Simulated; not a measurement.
# Rh2Cu6Cl2, a composed functional: a self-consistent calculation at fixed positions

Program: an electronic-structure code (development build), plane waves with its own PAW datasets. The cell is a crystal's, with a point defect. It was generated, and needn't be a real material.

## Input

Lengths are in Å, energies in eV and positions fractional. Keys for the starting density, mixing and convergence are left out.

```yaml
crystal:
  lattice:
    - [4.207029, -0.185219, -4.1172]
    - [-0.139119, 4.114321, 0.0461]
    - [4.32282, -0.093019, 4.232992]
  atoms:
    - { symbol: Rh, position: [0.007828, 0.003876, 0.995322] }
    - { symbol: Cu, position: [0.490523, 0.996394, 0.496218] }
    - { symbol: Cu, position: [0.247214, 0.49182, 0.744923] }
    - { symbol: Cu, position: [0.750272, 0.494128, 0.242064] }
    - { symbol: Rh, position: [0.008359, 0.99634, 0.492931] }
    - { symbol: Cu, position: [0.493118, 0.997609, 0.999996] }
    - { symbol: Cu, position: [0.248399, 0.504513, 0.245582] }
    - { symbol: Cu, position: [0.756102, 0.495032, 0.739215] }
    - { symbol: Cl, position: [0.994589, 0.513908, 0.499111] }
    - { symbol: Cl, position: [0.503802, 0.498306, 0.004508] }
kpoints:
  mp_grid: { grid: [3, 5, 3], shift: [0.5, 0.0, 0.5] }
magnetization:
  spin_polarized: false
scf:
  occupations: { method: fermi_dirac }
  lower_state_search: "off"
hamiltonian:
  pseudopotentials: { kind: paw }
  xc:
    exchange: { pbe: { weight: 1.0, kappa: 1.135, mu: 0.1977 } }
    correlation: pbe
basis:
  ecutwfc: 420
```

## Result

- Free energy: -54635.4874 eV per cell, -5463.5487 eV per atom (its zero depends on the PAW datasets)
- Energy extrapolated to zero smearing: -54635.4179 eV per cell
- Valence electrons: 162
- k-points at the start of the run: 23
- Spin: not polarised

Electrons near each atom are the smooth valence density's integral over a sphere (radii in Å: Rh 1.40, Cu 1.40, Cl 1.28). The spheres may overlap, only waves up to 11 Å⁻¹ are summed, and the values aren't ionic charges.

| Atom | Electrons |
|---|---|
| Rh 1 | 15.92 |
| Cu 2 | 18.14 |
| Cu 3 | 18.69 |
| Cu 4 | 18.83 |
| Rh 5 | 16.78 |
| Cu 6 | 18.93 |
| Cu 7 | 18.86 |
| Cu 8 | 18.91 |
| Cl 9 | 7.49 |
| Cl 10 | 7.04 |

Long-wave Fourier components of the smooth valence density, as its integral over the cell times exp(-iG·r), in electrons:

| h k l | d, Å | Re | Im |
|---|---|---|---|
| 0 0 1 | 6.047 | -0.36 | -0.85 |
| 1 0 0 | 5.876 | -3.95 | -3.02 |
| 1 0 1 | 4.256 | -9.46 | 1.06 |
| 1 0 -1 | 4.173 | -9.34 | -0.99 |
| 0 1 0 | 4.107 | -15.4 | -0.53 |
| 1 -1 0 | 3.470 | -8.66 | -2.83 |
| 0 1 -1 | 3.446 | -0.86 | -0.67 |
| 0 1 1 | 3.350 | 1.46 | -1.40 |
| 1 1 0 | 3.271 | -7.50 | -3.18 |
| 1 -1 1 | 3.059 | 6.84 | 1.91 |
| 0 0 2 | 3.023 | -0.51 | -3.07 |
| 1 -1 -1 | 2.962 | 6.72 | 0.49 |
| 2 0 0 | 2.938 | -1.43 | 1.25 |
| 1 1 -1 | 2.893 | 6.41 | 1.62 |

This state isn't known to be the ground state.
